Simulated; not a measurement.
# O12Cu4Si4, PBE +U: a self-consistent calculation at fixed positions

Program: an electronic-structure code (development build), plane waves with its own PAW datasets. The cell is a known structure type with other elements put in, at an estimated volume. It was generated, and needn't be a real material.

## Input

Lengths are in Å, energies in eV and positions fractional. Keys for the starting density, mixing and convergence are left out.

```yaml
crystal:
  lattice:
    - [4.6080815, 7.70248247, 0.0]
    - [0.0, 7.70248247, 2.84322681]
    - [4.6080815, 0.0, 2.84322681]
  atoms:
    - { symbol: O, position: [0.42125, 0.65405, 0.84595] }
    - { symbol: O, position: [0.92125, 0.15405, 0.34595] }
    - { symbol: O, position: [0.07875, 0.84595, 0.65405] }
    - { symbol: O, position: [0.57875, 0.34595, 0.15405] }
    - { symbol: O, position: [0.09595, 0.32875, 0.17125] }
    - { symbol: O, position: [0.59595, 0.82875, 0.67125] }
    - { symbol: O, position: [0.40405, 0.17125, 0.32875] }
    - { symbol: O, position: [0.90405, 0.67125, 0.82875] }
    - { symbol: Cu, position: [0.25, 0.75, 0.25] }
    - { symbol: Cu, position: [0.75, 0.25, 0.75] }
    - { symbol: Cu, position: [0.0, 0.5, 0.5] }
    - { symbol: Cu, position: [0.5, 0.0, 0.0] }
    - { symbol: Si, position: [0.40075, 0.84925, 0.65075] }
    - { symbol: Si, position: [0.90075, 0.34925, 0.15075] }
    - { symbol: Si, position: [0.09925, 0.65075, 0.84925] }
    - { symbol: Si, position: [0.59925, 0.15075, 0.34925] }
    - { symbol: O, position: [0.04625, 0.20375, 0.79625] }
    - { symbol: O, position: [0.54625, 0.70375, 0.29625] }
    - { symbol: O, position: [0.45375, 0.29625, 0.70375] }
    - { symbol: O, position: [0.95375, 0.79625, 0.20375] }
kpoints:
  mp_grid: { grid: [4, 4, 4], shift: [0.5, 0.5, 0.0] }
magnetization:
  spin_polarized: true
scf:
  occupations: { method: fermi_dirac }
hamiltonian:
  pseudopotentials: { kind: paw }
  xc: pbe
  hubbard:
    projectors: atomic
    sites: [{ species: Cu, l: d, u: 6.94, j: 0.81 }]
basis:
  ecutwfc: 420
```

## Result

- Free energy: -35853.6398 eV per cell, -1792.6820 eV per atom (its zero depends on the PAW datasets)
- Energy extrapolated to zero smearing: -35853.6396 eV per cell
- Valence electrons: 164
- k-points at the start of the run: 32 (the crystal's symmetry wasn't imposed)
- Spin: collinear
- Total spin moment of the cell: about 0.0 μB

Electrons near each atom are the smooth valence density's integral over a sphere (radii in Å: O 0.95, Cu 1.40, Si 1.40). The spheres may overlap, only waves up to 11 Å⁻¹ are summed, and the values aren't ionic charges. The spin moments are the program's own, from other spheres that don't overlap.

| Atom | Electrons | Spin moment, μB |
|---|---|---|
| O 1 | 5.87 | 0.00 |
| O 2 | 5.87 | 0.00 |
| O 3 | 5.87 | 0.00 |
| O 4 | 5.87 | 0.00 |
| O 5 | 5.87 | 0.00 |
| O 6 | 5.87 | 0.00 |
| O 7 | 5.87 | 0.00 |
| O 8 | 5.87 | 0.00 |
| Cu 9 | 19.54 | 0.64 |
| Cu 10 | 19.54 | -0.64 |
| Cu 11 | 19.54 | -0.64 |
| Cu 12 | 19.54 | 0.64 |
| Si 13 | 6.17 | 0.00 |
| Si 14 | 6.17 | 0.00 |
| Si 15 | 6.17 | 0.00 |
| Si 16 | 6.17 | 0.00 |
| O 17 | 5.86 | -0.02 |
| O 18 | 5.86 | 0.02 |
| O 19 | 5.86 | 0.00 |
| O 20 | 5.86 | 0.00 |

Long-wave Fourier components of the smooth valence density, as its integral over the cell times exp(-iG·r), in electrons:

| h k l | d, Å | Re | Im |
|---|---|---|---|
| 1 0 1 | 4.608 | -51.5 | 0.00 |
| 0 1 -1 | 3.954 | 3.74 | 0.00 |
| 2 1 1 | 3.954 | -3.74 | 0.00 |
| 2 2 0 | 3.851 | 60.7 | 0.00 |
| 1 2 -1 | 2.955 | -72.3 | 0.00 |
| 3 2 1 | 2.955 | -72.3 | 0.00 |
| 0 1 1 | 2.843 | 36.1 | 0.00 |
| 1 1 2 | 2.420 | -41.8 | 0.00 |
| 1 -1 0 | 2.420 | -41.8 | 0.00 |
| 0 2 0 | 2.308 | -26.2 | 0.00 |
| 2 2 2 | 2.308 | 26.2 | 0.00 |
| 0 0 2 | 2.308 | -26.2 | 0.00 |
| 2 0 0 | 2.308 | 26.2 | 0.00 |
| 2 0 2 | 2.304 | 17.5 | 0.00 |

This state isn't known to be the ground state.
